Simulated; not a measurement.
# SrMnO3, a composed functional: a self-consistent calculation at fixed positions

Program: an electronic-structure code (development build), plane waves with its own PAW datasets. The cell is a known structure type with other elements put in, at an estimated volume. It was generated, and needn't be a real material.

## Input

Lengths are in Å, energies in eV and positions fractional. Keys for the starting density, mixing and convergence are left out.

```yaml
crystal:
  lattice:
    - [3.87861855, 0.0, 0.0]
    - [0.0, 3.87861855, 0.0]
    - [0.0, 0.0, 3.89626696]
  atoms:
    - { symbol: Sr, position: [0.0, 0.0, 0.0] }
    - { symbol: Mn, position: [0.5, 0.5, 0.482] }
    - { symbol: O, position: [0.5, 0.5, 0.016] }
    - { symbol: O, position: [0.5, 0.0, 0.515] }
    - { symbol: O, position: [0.0, 0.5, 0.515] }
kpoints:
  mp_grid: { grid: [5, 5, 5], shift: [0.0, 0.0, 0.0] }
magnetization:
  spin_polarized: false
scf:
  occupations: { method: fermi_dirac }
  lower_state_search: "off"
hamiltonian:
  pseudopotentials: { kind: paw }
  xc: { exchange: r2scan, correlation: pbe }
basis:
  ecutwfc: 500
```

## Result

- Free energy: -9167.2771 eV per cell, -1833.4554 eV per atom (its zero depends on the PAW datasets)
- Energy extrapolated to zero smearing: -9167.1767 eV per cell
- Valence electrons: 43
- k-points at the start of the run: 18
- Spin: not polarised

Electrons near each atom are the smooth valence density's integral over a sphere (radii in Å: Sr 1.40, Mn 1.40, O 0.95). The spheres may overlap, only waves up to 11 Å⁻¹ are summed, and the values aren't ionic charges.

| Atom | Electrons |
|---|---|
| Sr 1 | 8.03 |
| Mn 2 | 15.54 |
| O 3 | 5.72 |
| O 4 | 5.71 |
| O 5 | 5.71 |

Long-wave Fourier components of the smooth valence density, as the integral over the cell of the density times exp(-iG·r), in electrons:

| h k l | d, Å | Re | Im |
|---|---|---|---|
| 0 0 1 | 3.896 | -10.7 | -0.87 |
| 0 1 0 | 3.879 | -10.7 | 0.00 |
| 1 0 0 | 3.879 | -10.7 | 0.00 |
| 0 1 1 | 2.749 | 9.49 | 1.55 |
| 0 1 -1 | 2.749 | 9.49 | -1.55 |
| 1 0 1 | 2.749 | 9.49 | 1.55 |
| 1 0 -1 | 2.749 | 9.49 | -1.55 |
| 1 1 0 | 2.743 | 9.50 | 0.00 |
| 1 -1 0 | 2.743 | 9.50 | 0.00 |
| 1 1 1 | 2.243 | 5.22 | -1.98 |
| 1 1 -1 | 2.243 | 5.22 | 1.98 |
| 1 -1 1 | 2.243 | 5.22 | -1.98 |
| 1 -1 -1 | 2.243 | 5.22 | 1.98 |
| 0 0 2 | 1.948 | 17.7 | -0.05 |

This state isn't known to be the ground state. Spin polarisation was switched off, and a magnetic state may lie much lower.
